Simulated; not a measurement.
# O8Cd2Mo2, PBE: a self-consistent calculation at fixed positions

Program: an electronic-structure code (development build), plane waves with its own PAW datasets. The cell is disordered. It was generated, and needn't be a real material.

## Input

Lengths are in Å, energies in eV and positions fractional. Keys for the starting density, mixing and convergence are left out.

```yaml
crystal:
  lattice:
    - [4.769382, 0.191259, 0.244066]
    - [-0.157487, 5.676851, 0.290902]
    - [0.255111, 1.039519, 5.815741]
  atoms:
    - { symbol: O, position: [0.633671, 0.39564, 0.024199] }
    - { symbol: O, position: [0.322094, 0.896743, 0.944296] }
    - { symbol: O, position: [0.314794, 0.119863, 0.317029] }
    - { symbol: O, position: [0.473825, 0.775743, 0.665642] }
    - { symbol: O, position: [0.954599, 0.245303, 0.35618] }
    - { symbol: O, position: [0.711425, 0.608181, 0.482782] }
    - { symbol: O, position: [0.934317, 0.362042, 0.803166] }
    - { symbol: O, position: [0.290347, 0.486841, 0.821576] }
    - { symbol: Cd, position: [0.968839, 0.814222, 0.709065] }
    - { symbol: Cd, position: [0.546679, 0.201429, 0.635366] }
    - { symbol: Mo, position: [0.253582, 0.603897, 0.322349] }
    - { symbol: Mo, position: [0.75565, 0.963128, 0.151003] }
kpoints:
  mp_grid: { grid: [4, 3, 3], shift: [0.5, 0.5, 0.5] }
magnetization:
  spin_polarized: false
scf:
  occupations: { method: fermi_dirac }
  lower_state_search: "off"
hamiltonian:
  pseudopotentials: { kind: paw }
  xc: pbe
basis:
  ecutwfc: 420
```

## Result

- Free energy: -30932.9009 eV per cell, -2577.7417 eV per atom (its zero depends on the PAW datasets)
- Energy extrapolated to zero smearing: -30932.7195 eV per cell
- Valence electrons: 116
- k-points at the start of the run: 18
- Spin: not polarised

Electrons near each atom are the smooth valence density's integral over a sphere (radii in Å: O 0.95, Cd 1.40, Mo 1.40). The spheres may overlap, only waves up to 11 Å⁻¹ are summed, and the values aren't ionic charges.

| Atom | Electrons |
|---|---|
| O 1 | 5.27 |
| O 2 | 5.39 |
| O 3 | 5.35 |
| O 4 | 5.37 |
| O 5 | 5.38 |
| O 6 | 5.42 |
| O 7 | 5.32 |
| O 8 | 5.31 |
| Cd 9 | 18.64 |
| Cd 10 | 18.63 |
| Mo 11 | 11.96 |
| Mo 12 | 11.98 |

Long-wave Fourier components of the smooth valence density, as its integral over the cell times exp(-iG·r), in electrons:

| h k l | d, Å | Re | Im |
|---|---|---|---|
| 0 0 1 | 5.734 | -13.4 | 16.5 |
| 0 1 0 | 5.541 | 6.00 | 3.79 |
| 1 0 0 | 4.755 | -5.29 | 5.15 |
| 0 1 1 | 4.524 | -1.18 | 3.21 |
| 1 0 1 | 3.853 | -1.12 | 0.81 |
| 1 -1 0 | 3.623 | -6.89 | -7.61 |
| 0 1 -1 | 3.601 | 6.48 | 1.33 |
| 1 1 0 | 3.595 | 6.84 | 23.9 |
| 1 0 -1 | 3.493 | 7.28 | -0.28 |
| 1 1 1 | 3.402 | -7.89 | -4.36 |
| 1 -1 -1 | 3.166 | -21.9 | 9.63 |
| 1 -1 1 | 2.969 | 20.2 | 5.90 |
| 0 0 2 | 2.867 | -20.1 | -8.61 |
| 0 1 2 | 2.817 | -4.41 | -24.2 |

This state isn't known to be the ground state.
